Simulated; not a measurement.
# Ti2Ge2Sm2, PBE: a self-consistent calculation at fixed positions

Program: an electronic-structure code (development build), plane waves with its own PAW datasets. The cell matches entry 1521590 of the Crystallography Open Database, at 1.002 times its volume per atom.

## Input

Lengths are in Å, energies in eV and positions fractional. Keys for the starting density, mixing and convergence are left out.

```yaml
crystal:
  lattice:
    - [0.0, 4.081153, 0.0]
    - [4.081153, 0.0, 0.0]
    - [2.040576, 2.040576, -7.755091]
  atoms:
    - { symbol: Ti, position: [0.5, 0.0, 0.0] }
    - { symbol: Ti, position: [0.0, 0.5, 0.0] }
    - { symbol: Ge, position: [0.134, 0.134, 0.732] }
    - { symbol: Ge, position: [0.866, 0.866, 0.268] }
    - { symbol: Sm, position: [0.323, 0.323, 0.354] }
    - { symbol: Sm, position: [0.677, 0.677, 0.646] }
kpoints:
  mp_grid: { grid: [5, 5, 3], shift: [0.5, 0.5, 0.5] }
magnetization:
  spin_polarized: false
scf:
  occupations: { method: fermi_dirac }
  lower_state_search: "off"
hamiltonian:
  pseudopotentials: { kind: paw }
  xc: pbe
basis:
  ecutwfc: 420
```

## Result

- Free energy: -30072.6953 eV per cell, -5012.1159 eV per atom (its zero depends on the PAW datasets)
- Energy extrapolated to zero smearing: -30071.8644 eV per cell
- Valence electrons: 84
- k-points at the start of the run: 24
- Spin: not polarised

Electrons near each atom are the smooth valence density's integral over a sphere (radii in Å: Ti 1.40, Ge 1.40, Sm 1.40). The spheres may overlap, only waves up to 11 Å⁻¹ are summed, and the values aren't ionic charges.

| Atom | Electrons |
|---|---|
| Ti 1 | 10.73 |
| Ti 2 | 10.73 |
| Ge 3 | 13.11 |
| Ge 4 | 13.11 |
| Sm 5 | 13.74 |
| Sm 6 | 13.74 |

Long-wave Fourier components of the smooth valence density, as its integral over the cell times exp(-iG·r), in electrons:

| h k l | d, Å | Re | Im |
|---|---|---|---|
| 0 0 1 | 7.755 | 1.62 | 0.00 |
| 0 1 0 | 3.947 | 5.18 | 0.00 |
| 1 0 0 | 3.947 | 5.18 | 0.00 |
| 0 1 1 | 3.947 | 5.18 | 0.00 |
| 1 0 1 | 3.947 | 5.18 | 0.00 |
| 0 0 2 | 3.877 | -9.88 | 0.00 |
| 0 1 -1 | 3.203 | 1.51 | 0.00 |
| 1 0 -1 | 3.203 | 1.51 | 0.00 |
| 0 1 2 | 3.203 | 1.51 | 0.00 |
| 1 0 2 | 3.203 | 1.51 | 0.00 |
| 1 1 1 | 2.886 | 21.6 | 0.00 |
| 1 -1 0 | 2.886 | 21.6 | 0.00 |
| 1 1 0 | 2.705 | -24.7 | 0.00 |
| 1 1 2 | 2.705 | -24.7 | 0.00 |

This state isn't known to be the ground state.
